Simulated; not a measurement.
# Pt3Rb3Y3, r2SCAN: a self-consistent calculation at fixed positions

Program: an electronic-structure code (development build), plane waves with its own PAW datasets. The cell is a known structure type with other elements put in, at an estimated volume. It was generated, and needn't be a real material.

## Input

Lengths are in Å, energies in eV and positions fractional. Keys for the starting density, mixing and convergence are left out.

```yaml
crystal:
  lattice:
    - [4.149012, 7.186294, 0.0]
    - [-4.149012, 7.186294, 0.0]
    - [0.0, 0.0, 4.01728]
  atoms:
    - { symbol: Pt, position: [0.0, 0.0, 0.5] }
    - { symbol: Rb, position: [0.245, 0.755, 0.0] }
    - { symbol: Rb, position: [0.755, 0.0, 0.0] }
    - { symbol: Rb, position: [0.0, 0.245, 0.0] }
    - { symbol: Pt, position: [0.3333, 0.3334, 0.0] }
    - { symbol: Pt, position: [0.6667, 0.6666, 0.0] }
    - { symbol: "Y", position: [0.585, 0.415, 0.5] }
    - { symbol: "Y", position: [0.415, 0.0, 0.5] }
    - { symbol: "Y", position: [0.0, 0.585, 0.5] }
kpoints:
  mp_grid: { grid: [3, 3, 5], shift: [0.0, 0.0, 0.5] }
magnetization:
  spin_polarized: false
scf:
  occupations: { method: gaussian, width: 0.013 }
  lower_state_search: "off"
hamiltonian:
  pseudopotentials: { kind: paw }
  xc: r2scan
basis:
  ecutwfc: 500
```

## Result

- Free energy: -59022.4100 eV per cell, -6558.0456 eV per atom (its zero depends on the PAW datasets)
- Energy extrapolated to zero smearing: -59022.4090 eV per cell
- Valence electrons: 114
- k-points at the start of the run: 12
- Spin: not polarised

Electrons near each atom are the smooth valence density's integral over a sphere (radii in Å: Pt 1.40, Rb 1.40, Y 1.40). The spheres may overlap, only waves up to 11 Å⁻¹ are summed, and the values aren't ionic charges.

| Atom | Electrons |
|---|---|
| Pt 1 | 17.14 |
| Rb 2 | 7.67 |
| Rb 3 | 7.67 |
| Rb 4 | 7.67 |
| Pt 5 | 16.90 |
| Pt 6 | 16.90 |
| Y 7 | 8.70 |
| Y 8 | 8.70 |
| Y 9 | 8.70 |

Long-wave Fourier components of the smooth valence density, as its integral over the cell times exp(-iG·r), in electrons:

| h k l | d, Å | Re | Im |
|---|---|---|---|
| 0 1 0 | 7.186 | 1.37 | 0.00 |
| 1 0 0 | 7.186 | 1.39 | 0.00 |
| 1 1 0 | 7.186 | 1.39 | 0.00 |
| 1 2 0 | 4.149 | 27.6 | -2.17 |
| 1 -1 0 | 4.149 | 27.6 | -2.17 |
| 2 1 0 | 4.149 | 27.6 | 2.17 |
| 0 0 1 | 4.017 | 10.0 | 0.00 |
| 0 2 0 | 3.593 | 7.27 | 0.00 |
| 2 0 0 | 3.593 | 7.24 | 0.00 |
| 2 2 0 | 3.593 | 7.24 | 0.00 |
| 0 1 1 | 3.507 | -15.3 | 0.00 |
| 0 1 -1 | 3.507 | -15.3 | 0.00 |
| 1 0 1 | 3.507 | -15.3 | 0.00 |
| 1 0 -1 | 3.507 | -15.3 | 0.00 |

This state isn't known to be the ground state.
